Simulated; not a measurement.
# B2N4Li6, PBE: a self-consistent calculation at fixed positions

Program: an electronic-structure code (development build), plane waves with its own PAW datasets. The cell is strained, with displaced atoms. It was generated, and needn't be a real material.

## Input

Lengths are in Å, energies in eV and positions fractional. Keys for the starting density, mixing and convergence are left out.

```yaml
crystal:
  lattice:
    - [4.682306, -0.072171, 0.152582]
    - [-0.072171, 4.646656, -0.062261]
    - [0.172814, -0.070517, 5.229794]
  atoms:
    - { symbol: B, position: [0.956479, 0.984659, 0.973125] }
    - { symbol: B, position: [0.513342, 0.510314, 0.489541] }
    - { symbol: "N", position: [0.307904, 0.32549, 0.53059] }
    - { symbol: "N", position: [0.217828, 0.824392, 0.992556] }
    - { symbol: "N", position: [0.710925, 0.671409, 0.502661] }
    - { symbol: "N", position: [0.81676, 0.193856, 0.973534] }
    - { symbol: Li, position: [0.997464, 0.514654, 0.267204] }
    - { symbol: Li, position: [0.00873, 0.465194, 0.768704] }
    - { symbol: Li, position: [0.50548, 0.991282, 0.253371] }
    - { symbol: Li, position: [0.495918, 0.000344, 0.733008] }
    - { symbol: Li, position: [0.979975, 0.997985, 0.505746] }
    - { symbol: Li, position: [0.494884, 0.472309, 0.985224] }
kpoints:
  mp_grid: { grid: [4, 4, 4], shift: [0.5, 0.0, 0.0] }
magnetization:
  spin_polarized: false
scf:
  occupations: { method: fermi_dirac }
  lower_state_search: "off"
hamiltonian:
  pseudopotentials: { kind: paw }
  xc: pbe
basis:
  ecutwfc: 420
```

## Result

- Free energy: -3082.8312 eV per cell, -256.9026 eV per atom (its zero depends on the PAW datasets)
- Energy extrapolated to zero smearing: -3082.8312 eV per cell
- Valence electrons: 44
- k-points at the start of the run: 32
- Spin: not polarised

Electrons near each atom are the smooth valence density's integral over a sphere (radii in Å: B 1.15, N 1.02, Li 1.40). The spheres may overlap, only waves up to 11 Å⁻¹ are summed, and the values aren't ionic charges.

| Atom | Electrons |
|---|---|
| B 1 | 4.68 |
| B 2 | 5.36 |
| N 3 | 5.20 |
| N 4 | 4.96 |
| N 5 | 5.37 |
| N 6 | 5.35 |
| Li 7 | 3.27 |
| Li 8 | 3.70 |
| Li 9 | 3.08 |
| Li 10 | 3.38 |
| Li 11 | 3.08 |
| Li 12 | 2.97 |

Long-wave Fourier components of the smooth valence density, as its integral over the cell times exp(-iG·r), in electrons:

| h k l | d, Å | Re | Im |
|---|---|---|---|
| 0 0 1 | 5.220 | -0.32 | 2.51 |
| 1 0 0 | 4.673 | -0.04 | 0.64 |
| 0 1 0 | 4.644 | -0.54 | -0.43 |
| 1 0 1 | 3.600 | 4.68 | -0.32 |
| 0 1 -1 | 3.514 | 3.89 | -0.83 |
| 0 1 1 | 3.427 | 7.45 | -0.42 |
| 1 0 -1 | 3.375 | 3.52 | -0.80 |
| 1 -1 0 | 3.344 | 0.74 | 0.39 |
| 1 1 0 | 3.246 | 0.72 | -0.26 |
| 1 -1 1 | 2.902 | -12.9 | 1.19 |
| 1 1 1 | 2.791 | 11.4 | 0.01 |
| 1 -1 -1 | 2.736 | -10.4 | 0.09 |
| 1 1 -1 | 2.724 | 11.2 | -1.21 |
| 0 0 2 | 2.610 | 10.6 | 1.20 |

This state isn't known to be the ground state.
